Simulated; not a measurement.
# Tl4Se4, a composed functional: a self-consistent calculation at fixed positions

Program: an electronic-structure code (development build), plane waves with its own PAW datasets. The cell matches entry 1010454 of the Crystallography Open Database, at 1.023 times its volume per atom.

## Input

Lengths are in Å, energies in eV and positions fractional. Keys for the starting density, mixing and convergence are left out.

```yaml
crystal:
  lattice:
    - [-4.04037227, 4.04037227, 3.52650946]
    - [4.04037227, -4.04037227, 3.52650946]
    - [4.04037227, 4.04037227, -3.52650946]
  atoms:
    - { symbol: Tl, position: [0.25, 0.25, 0.0] }
    - { symbol: Tl, position: [0.75, 0.75, 0.0] }
    - { symbol: Tl, position: [0.75, 0.25, 0.5] }
    - { symbol: Tl, position: [0.25, 0.75, 0.5] }
    - { symbol: Se, position: [0.679, 0.179, 0.858] }
    - { symbol: Se, position: [0.179, 0.321, 0.5] }
    - { symbol: Se, position: [0.321, 0.821, 0.142] }
    - { symbol: Se, position: [0.821, 0.679, 0.5] }
kpoints:
  mp_grid: { grid: [4, 4, 3], shift: [0.5, 0.5, 0.5] }
magnetization:
  spin_polarized: false
scf:
  occupations: { method: gaussian, width: 0.0967 }
  lower_state_search: "off"
hamiltonian:
  pseudopotentials: { kind: paw }
  xc: { exchange: r2scan, correlation: pbesol }
basis:
  ecutwfc: 500
```

## Result

- Free energy: -67831.3919 eV per cell, -8478.9240 eV per atom (its zero depends on the PAW datasets)
- Energy extrapolated to zero smearing: -67831.3919 eV per cell
- Valence electrons: 116
- k-points at the start of the run: 16
- Spin: not polarised

Electrons near each atom are the smooth valence density's integral over a sphere (radii in Å: Tl 1.40, Se 1.40). The spheres may overlap, only waves up to 11 Å⁻¹ are summed, and the values aren't ionic charges.

| Atom | Electrons |
|---|---|
| Tl 1 | 11.13 |
| Tl 2 | 11.13 |
| Tl 3 | 11.24 |
| Tl 4 | 11.24 |
| Se 5 | 14.97 |
| Se 6 | 14.97 |
| Se 7 | 14.97 |
| Se 8 | 14.97 |

Long-wave Fourier components of the smooth valence density, as its integral over the cell times exp(-iG·r), in electrons:

| h k l | d, Å | Re | Im |
|---|---|---|---|
| 0 0 1 | 5.714 | -10.5 | 0.00 |
| 1 -1 0 | 5.714 | -10.5 | 0.00 |
| 1 -1 1 | 4.040 | 3.47 | 0.00 |
| 1 -1 -1 | 4.040 | 3.47 | 0.00 |
| 1 1 -1 | 3.526 | 16.1 | 0.00 |
| 0 1 1 | 3.216 | 32.0 | 0.00 |
| 0 1 -2 | 3.216 | -32.0 | 0.00 |
| 1 0 1 | 3.216 | -32.0 | 0.00 |
| 1 0 -2 | 3.216 | 32.0 | 0.00 |
| 1 -2 0 | 3.216 | -32.0 | 0.00 |
| 1 -2 1 | 3.216 | 32.0 | 0.00 |
| 2 -1 0 | 3.216 | 32.0 | 0.00 |
| 2 -1 -1 | 3.216 | -32.0 | 0.00 |
| 0 2 -1 | 3.001 | -8.19 | 0.00 |

This state isn't known to be the ground state.
